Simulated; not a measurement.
# Hf2Zn4, PBE: a self-consistent calculation at fixed positions

Program: an electronic-structure code (development build), plane waves with its own PAW datasets. The cell is strained, with displaced atoms. It was generated, and needn't be a real material.

## Input

Lengths are in Å, energies in eV and positions fractional. Keys for the starting density, mixing and convergence are left out.

```yaml
crystal:
  lattice:
    - [0.109271, 3.701107, 3.797613]
    - [3.753669, -0.025522, 3.932405]
    - [3.642937, 3.725168, 0.08521]
  atoms:
    - { symbol: Hf, position: [0.003854, 0.999699, 0.976127] }
    - { symbol: Hf, position: [0.28127, 0.246235, 0.239432] }
    - { symbol: Zn, position: [0.635903, 0.594584, 0.632931] }
    - { symbol: Zn, position: [0.169056, 0.596387, 0.610246] }
    - { symbol: Zn, position: [0.630659, 0.640166, 0.118139] }
    - { symbol: Zn, position: [0.624494, 0.131883, 0.631991] }
kpoints:
  mp_grid: { grid: [4, 4, 4], shift: [0.0, 0.0, 0.0] }
magnetization:
  spin_polarized: false
scf:
  occupations: { method: tetrahedron }
  lower_state_search: "off"
hamiltonian:
  pseudopotentials: { kind: paw }
  xc: pbe
basis:
  ecutwfc: 420
```

## Result

- Free energy: -44719.6051 eV per cell, -7453.2675 eV per atom (its zero depends on the PAW datasets)
- Valence electrons: 100
- k-points at the start of the run: 36
- Spin: not polarised

Electrons near each atom are the smooth valence density's integral over a sphere (radii in Å: Hf 1.40, Zn 1.40). The spheres may overlap, only waves up to 11 Å⁻¹ are summed, and the values aren't ionic charges.

| Atom | Electrons |
|---|---|
| Hf 1 | 23.88 |
| Hf 2 | 23.89 |
| Zn 3 | 11.48 |
| Zn 4 | 11.47 |
| Zn 5 | 11.46 |
| Zn 6 | 11.47 |

Long-wave Fourier components of the smooth valence density, as its integral over the cell times exp(-iG·r), in electrons:

| h k l | d, Å | Re | Im |
|---|---|---|---|
| 0 1 0 | 4.408 | 5.50 | -9.45 |
| 1 1 1 | 4.369 | 7.32 | 11.3 |
| 0 0 1 | 4.237 | 8.34 | -3.40 |
| 1 0 0 | 4.202 | 1.28 | -7.87 |
| 1 1 0 | 3.817 | 1.50 | 3.10 |
| 1 0 1 | 3.726 | 0.15 | 4.92 |
| 0 1 1 | 3.639 | 4.99 | 1.60 |
| 1 2 1 | 2.715 | 32.1 | -0.38 |
| 0 1 -1 | 2.684 | 31.5 | 0.61 |
| 2 1 1 | 2.649 | 31.0 | -2.54 |
| 1 1 2 | 2.603 | 30.4 | 3.55 |
| 1 -1 0 | 2.603 | 31.3 | -2.27 |
| 1 0 -1 | 2.560 | 30.5 | -3.07 |
| 1 2 0 | 2.334 | 26.5 | 23.1 |

This state isn't known to be the ground state.
